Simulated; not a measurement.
# AgO2Fe, a composed functional: a self-consistent calculation at fixed positions

Program: an electronic-structure code (development build), plane waves with its own PAW datasets. The cell is strained, with displaced atoms. It was generated, and needn't be a real material.

## Input

Lengths are in Å, energies in eV and positions fractional. Keys for the starting density, mixing and convergence are left out.

```yaml
crystal:
  lattice:
    - [3.07545, -0.069173, -0.00177]
    - [-1.59763, 2.732223, -0.034004]
    - [-1.561302, 0.851652, 6.202132]
  atoms:
    - { symbol: Ag, position: [0.030258, 0.010375, 0.011016] }
    - { symbol: O, position: [0.149531, 0.865983, 0.330246] }
    - { symbol: O, position: [0.904016, 0.102813, 0.681169] }
    - { symbol: Fe, position: [0.417332, 0.460558, 0.494695], spin: 4.0 }
kpoints:
  mp_grid: { grid: [4, 4, 2], shift: [0, 0, 0] }
magnetization:
  spin_polarized: true
scf:
  occupations: { method: cold, width: 0.1324 }
hamiltonian:
  pseudopotentials: { kind: paw }
  xc:
    exchange: hjs_pbesol
    correlation: pbesol
    exx: { coeff: 0.319, omega: 0.254 }
basis:
  ecutwfc: 420
```

## Result

The hybrid ran on the mesh above. Its free energy and density were then corrected to a 7×7×3 mesh, by adding the change that a PBEsol run showed between the two meshes.

- Free energy: -13134.3105 eV per cell, -3283.5776 eV per atom (its zero depends on the PAW datasets)
- Valence electrons: 47
- k-points at the start of the run: 20
- Spin: collinear
- Total spin moment of the cell: about 5.0 μB

Electrons near each atom are the smooth valence density's integral over a sphere (radii in Å: Ag 1.40, O 0.95, Fe 1.40). The spheres may overlap, only waves up to 11 Å⁻¹ are summed, and the values aren't ionic charges. The spin moments are the program's own, from other spheres that don't overlap.

| Atom | Electrons | Spin moment, μB |
|---|---|---|
| Ag 1 | 18.25 | 0.03 |
| O 2 | 5.78 | 0.28 |
| O 3 | 5.70 | 0.31 |
| Fe 4 | 15.60 | 3.93 |

Long-wave Fourier components of the smooth valence density, as its integral over the cell times exp(-iG·r), in electrons:

| h k l | d, Å | Re | Im |
|---|---|---|---|
| 0 0 1 | 6.211 | -2.43 | -1.44 |
| 0 0 2 | 3.106 | 18.7 | -0.67 |
| 1 -1 -1 | 2.690 | 8.47 | -4.76 |
| 0 1 0 | 2.677 | 7.52 | -2.69 |
| 1 -1 0 | 2.621 | 21.5 | 1.21 |
| 1 0 0 | 2.589 | 7.86 | -8.17 |
| 0 1 1 | 2.571 | 22.9 | 1.44 |
| 1 0 -1 | 2.531 | 22.1 | 3.06 |
| 0 1 -1 | 2.360 | 12.7 | 1.16 |
| 1 -1 -2 | 2.339 | 13.4 | 3.30 |
| 1 0 1 | 2.269 | 10.9 | 3.74 |
| 1 -1 1 | 2.211 | -5.26 | -2.70 |
| 1 0 -2 | 2.158 | -5.26 | -3.73 |
| 0 1 2 | 2.157 | -5.93 | -4.82 |

This state isn't known to be the ground state.
